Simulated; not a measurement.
# Fe3B8BrPb4, r2SCAN: a self-consistent calculation at fixed positions

Program: an electronic-structure code (development build), plane waves with its own PAW datasets. The cell is a known structure type with other elements put in, at an estimated volume. It was generated, and needn't be a real material.

## Input

Lengths are in Å, energies in eV and positions fractional. Keys for the starting density, mixing and convergence are left out.

```yaml
crystal:
  lattice:
    - [3.869139, 0.0, 0.0]
    - [0.0, 3.869139, 0.0]
    - [0.0, 0.0, 15.128704]
  atoms:
    - { symbol: Fe, position: [0.0, 0.0, 0.5] }
    - { symbol: B, position: [0.0, 0.5, 0.5] }
    - { symbol: B, position: [0.5, 0.0, 0.5] }
    - { symbol: Br, position: [0.0, 0.0, 0.0] }
    - { symbol: Pb, position: [0.5, 0.5, 0.1201] }
    - { symbol: Pb, position: [0.5, 0.5, 0.8799] }
    - { symbol: Pb, position: [0.5, 0.5, 0.3802] }
    - { symbol: Pb, position: [0.5, 0.5, 0.6198] }
    - { symbol: Fe, position: [0.0, 0.0, 0.244] }
    - { symbol: Fe, position: [0.0, 0.0, 0.756] }
    - { symbol: B, position: [0.0, 0.0, 0.37] }
    - { symbol: B, position: [0.0, 0.0, 0.63] }
    - { symbol: B, position: [0.0, 0.5, 0.212] }
    - { symbol: B, position: [0.5, 0.0, 0.212] }
    - { symbol: B, position: [0.0, 0.5, 0.788] }
    - { symbol: B, position: [0.5, 0.0, 0.788] }
kpoints:
  mp_grid: { grid: [5, 5, 2], shift: [0.5, 0.5, 0.0] }
magnetization:
  spin_polarized: false
scf:
  occupations: { method: fermi_dirac }
  lower_state_search: "off"
hamiltonian:
  pseudopotentials: { kind: paw }
  xc: r2scan
basis:
  ecutwfc: 500
```

## Result

- Free energy: -65171.1408 eV per cell, -4073.1963 eV per atom (its zero depends on the PAW datasets)
- Energy extrapolated to zero smearing: -65171.0332 eV per cell
- Valence electrons: 135
- k-points at the start of the run: 12
- Spin: not polarised

Electrons near each atom are the smooth valence density's integral over a sphere (radii in Å: Fe 1.40, B 1.15, Br 1.40, Pb 1.40). The spheres may overlap, only waves up to 11 Å⁻¹ are summed, and the values aren't ionic charges.

| Atom | Electrons |
|---|---|
| Fe 1 | 17.31 |
| B 2 | 2.83 |
| B 3 | 2.83 |
| Br 4 | 6.14 |
| Pb 5 | 12.16 |
| Pb 6 | 12.16 |
| Pb 7 | 12.02 |
| Pb 8 | 12.02 |
| Fe 9 | 16.71 |
| Fe 10 | 16.71 |
| B 11 | 2.78 |
| B 12 | 2.78 |
| B 13 | 2.77 |
| B 14 | 2.77 |
| B 15 | 2.77 |
| B 16 | 2.77 |

Long-wave Fourier components of the smooth valence density, as its integral over the cell times exp(-iG·r), in electrons:

| h k l | d, Å | Re | Im |
|---|---|---|---|
| 0 0 1 | 15.129 | -14.9 | 0.00 |
| 0 0 2 | 7.564 | -10.2 | 0.00 |
| 0 0 3 | 5.043 | -19.0 | 0.00 |
| 0 1 0 | 3.869 | 9.86 | 0.00 |
| 1 0 0 | 3.869 | 9.86 | 0.00 |
| 0 0 4 | 3.782 | 10.5 | 0.00 |
| 0 1 1 | 3.748 | -10.3 | 0.00 |
| 0 1 -1 | 3.748 | -10.3 | 0.00 |
| 1 0 1 | 3.748 | -10.3 | 0.00 |
| 1 0 -1 | 3.748 | -10.3 | 0.00 |
| 0 1 2 | 3.445 | -11.1 | 0.00 |
| 0 1 -2 | 3.445 | -11.1 | 0.00 |
| 1 0 2 | 3.445 | -11.1 | 0.00 |
| 1 0 -2 | 3.445 | -11.1 | 0.00 |

This state isn't known to be the ground state.
